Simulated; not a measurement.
# YRh2Ga2, a composed functional: a self-consistent calculation at fixed positions

Program: an electronic-structure code (development build), plane waves with its own PAW datasets. The cell is a known structure type with other elements put in, at an estimated volume. It was generated, and needn't be a real material.

## Input

Lengths are in Å, energies in eV and positions fractional. Keys for the starting density, mixing and convergence are left out.

```yaml
crystal:
  lattice:
    - [0.0, 4.229048, 0.0]
    - [4.229048, 0.0, 0.0]
    - [2.114524, 2.114524, -5.045126]
  atoms:
    - { symbol: "Y", position: [0.0, 0.0, 0.0] }
    - { symbol: Rh, position: [0.75, 0.25, 0.5] }
    - { symbol: Rh, position: [0.25, 0.75, 0.5] }
    - { symbol: Ga, position: [0.375, 0.375, 0.25] }
    - { symbol: Ga, position: [0.625, 0.625, 0.75] }
kpoints:
  mp_grid: { grid: [5, 5, 4], shift: [0.0, 0.0, 0.5] }
magnetization:
  spin_polarized: false
scf:
  occupations: { method: fermi_dirac }
  lower_state_search: "off"
hamiltonian:
  pseudopotentials: { kind: paw }
  xc:
    exchange: { pbe: { weight: 1.0, kappa: 0.928, mu: 0.1151 } }
    correlation: { pbe: { weight: 1.0, beta: 0.0636 } }
basis:
  ecutwfc: 420
```

## Result

- Free energy: -23907.6643 eV per cell, -4781.5329 eV per atom (its zero depends on the PAW datasets)
- Energy extrapolated to zero smearing: -23907.6203 eV per cell
- Valence electrons: 71
- k-points at the start of the run: 30
- Spin: not polarised

Electrons near each atom are the smooth valence density's integral over a sphere (radii in Å: Y 1.40, Rh 1.40, Ga 1.40). The spheres may overlap, only waves up to 11 Å⁻¹ are summed, and the values aren't ionic charges.

| Atom | Electrons |
|---|---|
| Y 1 | 8.73 |
| Rh 2 | 16.38 |
| Rh 3 | 16.38 |
| Ga 4 | 12.53 |
| Ga 5 | 12.53 |

Long-wave Fourier components of the smooth valence density, as its integral over the cell times exp(-iG·r), in electrons:

| h k l | d, Å | Re | Im |
|---|---|---|---|
| 0 0 1 | 5.045 | -20.6 | 0.00 |
| 0 1 0 | 3.900 | -7.83 | 0.00 |
| 0 1 1 | 3.900 | -7.82 | 0.00 |
| 1 0 0 | 3.900 | -7.83 | 0.00 |
| 1 0 1 | 3.900 | -7.82 | 0.00 |
| 1 1 1 | 2.990 | 1.96 | 0.00 |
| 1 -1 0 | 2.990 | 1.95 | 0.00 |
| 0 1 2 | 2.632 | 16.3 | 0.00 |
| 0 1 -1 | 2.632 | 16.3 | 0.00 |
| 1 0 2 | 2.632 | 16.3 | 0.00 |
| 1 0 -1 | 2.632 | 16.3 | 0.00 |
| 1 1 0 | 2.572 | 22.7 | 0.00 |
| 1 1 2 | 2.572 | 22.7 | 0.00 |
| 1 -1 1 | 2.572 | 22.7 | 0.00 |

This state isn't known to be the ground state.
